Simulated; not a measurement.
# Cl6C2H2, r2SCAN: a self-consistent calculation at fixed positions

Program: an electronic-structure code (development build), plane waves with its own PAW datasets. The cell is a known structure type with other elements put in, then strained and with its atoms displaced. It was generated, and needn't be a real material.

## Input

Lengths are in Å, energies in eV and positions fractional. Keys for the starting density, mixing and convergence are left out.

```yaml
crystal:
  lattice:
    - [5.968696, -0.00627, 0.013147]
    - [-2.989779, 5.186527, -0.030748]
    - [0.014894, -0.031626, 6.765851]
  atoms:
    - { symbol: Cl, position: [0.707604, 0.643678, 0.003842] }
    - { symbol: Cl, position: [0.038303, 0.696045, 0.501929] }
    - { symbol: Cl, position: [0.380647, 0.061556, 0.998521] }
    - { symbol: Cl, position: [0.309232, 0.380961, 0.507964] }
    - { symbol: Cl, position: [0.945276, 0.302715, 0.996714] }
    - { symbol: Cl, position: [0.636648, 0.945681, 0.514798] }
    - { symbol: C, position: [0.664668, 0.314081, 0.089233] }
    - { symbol: C, position: [0.3296, 0.666578, 0.5769] }
    - { symbol: H, position: [0.663909, 0.343794, 0.218739] }
    - { symbol: H, position: [0.331807, 0.677635, 0.719887] }
kpoints:
  mp_grid: { grid: [4, 4, 3], shift: [0.5, 0.0, 0.0] }
magnetization:
  spin_polarized: false
scf:
  occupations: { method: gaussian, width: 0.0648 }
  lower_state_search: "off"
hamiltonian:
  pseudopotentials: { kind: paw }
  xc: r2scan
total_charge: -2
basis:
  ecutwfc: 500
```

## Result

- Free energy: -7027.9837 eV per cell, -702.7984 eV per atom (its zero depends on the PAW datasets)
- Energy extrapolated to zero smearing: -7027.9738 eV per cell
- Valence electrons: 54
- k-points at the start of the run: 24
- Spin: not polarised

Electrons near each atom are the smooth valence density's integral over a sphere (radii in Å: Cl 1.28, C 1.06, H 0.66). The spheres may overlap, only waves up to 11 Å⁻¹ are summed, and the values aren't ionic charges.

| Atom | Electrons |
|---|---|
| Cl 1 | 6.35 |
| Cl 2 | 6.37 |
| Cl 3 | 6.49 |
| Cl 4 | 6.52 |
| Cl 5 | 6.40 |
| Cl 6 | 6.43 |
| C 7 | 4.46 |
| C 8 | 4.44 |
| H 9 | 1.19 |
| H 10 | 1.07 |

Long-wave Fourier components of the smooth valence density, as its integral over the cell times exp(-iG·r), in electrons:

| h k l | d, Å | Re | Im |
|---|---|---|---|
| 0 0 1 | 6.766 | -0.11 | 0.75 |
| 0 1 0 | 5.183 | -4.53 | 0.41 |
| 1 -1 0 | 5.177 | -5.08 | 0.11 |
| 1 0 0 | 5.168 | -4.49 | 1.27 |
| 0 1 -1 | 4.133 | 4.36 | -10.5 |
| 1 -1 1 | 4.128 | -4.66 | -9.42 |
| 1 0 -1 | 4.109 | -3.85 | 9.73 |
| 1 0 1 | 4.105 | 3.55 | 9.53 |
| 0 1 1 | 4.096 | -2.89 | -9.81 |
| 1 -1 -1 | 4.095 | 3.67 | -9.27 |
| 0 0 2 | 3.383 | 25.4 | -6.18 |
| 1 -2 0 | 2.993 | -5.03 | -1.00 |
| 1 1 0 | 2.988 | -4.29 | 1.21 |
| 2 -1 0 | 2.984 | -1.79 | -0.28 |

This state isn't known to be the ground state.
